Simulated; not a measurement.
# Co2Sb2, a composed functional: a self-consistent calculation at fixed positions

Program: an electronic-structure code (development build), plane waves with its own PAW datasets. The cell is a known structure type with other elements put in, at an estimated volume. It was generated, and needn't be a real material.

## Input

Lengths are in Å, energies in eV and positions fractional. Keys for the starting density, mixing and convergence are left out.

```yaml
crystal:
  lattice:
    - [1.952721, 3.382212, 0.0]
    - [-1.952721, 3.382212, 0.0]
    - [0.0, 0.0, 5.094917]
  atoms:
    - { symbol: Co, position: [0.0, 0.0, 0.0] }
    - { symbol: Co, position: [0.0, 0.0, 0.5] }
    - { symbol: Sb, position: [0.33333, 0.33334, 0.25] }
    - { symbol: Sb, position: [0.66666, 0.66667, 0.75] }
kpoints:
  mp_grid: { grid: [3, 3, 2], shift: [0, 0, 0] }
magnetization:
  spin_polarized: false
scf:
  occupations: { method: cold, width: 0.0117 }
hamiltonian:
  pseudopotentials: { kind: paw }
  xc: { exchange: pbe, correlation: pbe, exx: { coeff: 0.347 } }
basis:
  ecutwfc: 420
```

## Result

The hybrid ran on the mesh above. Its free energy and density were then corrected to a 5×5×4 mesh, by adding the change that a PBE run showed between the two meshes.

- Free energy: -23225.1690 eV per cell, -5806.2923 eV per atom (its zero depends on the PAW datasets)
- Valence electrons: 64
- k-points at the start of the run: 6
- Spin: not polarised

Electrons near each atom are the smooth valence density's integral over a sphere (radii in Å: Co 1.39, Sb 1.40). The spheres may overlap, only waves up to 11 Å⁻¹ are summed, and the values aren't ionic charges.

| Atom | Electrons |
|---|---|
| Co 1 | 17.09 |
| Co 2 | 17.09 |
| Sb 3 | 13.29 |
| Sb 4 | 13.29 |

Long-wave Fourier components of the smooth valence density, as its integral over the cell times exp(-iG·r), in electrons:

| h k l | d, Å | Re | Im |
|---|---|---|---|
| 0 1 0 | 3.382 | 17.2 | 0.00 |
| 1 0 0 | 3.382 | 17.2 | 0.00 |
| 1 1 0 | 3.382 | 17.2 | 0.00 |
| 0 1 1 | 2.818 | -14.5 | 0.00 |
| 0 1 -1 | 2.818 | 14.5 | 0.00 |
| 1 0 1 | 2.818 | -14.5 | 0.00 |
| 1 0 -1 | 2.818 | 14.5 | 0.00 |
| 1 1 1 | 2.818 | 14.5 | 0.00 |
| 1 1 -1 | 2.818 | -14.5 | 0.00 |
| 0 0 2 | 2.547 | 7.78 | 0.00 |
| 0 1 2 | 2.035 | 25.5 | 0.00 |
| 0 1 -2 | 2.035 | 25.5 | 0.00 |
| 1 0 2 | 2.035 | 25.5 | 0.00 |
| 1 0 -2 | 2.035 | 25.5 | 0.00 |

This state isn't known to be the ground state.
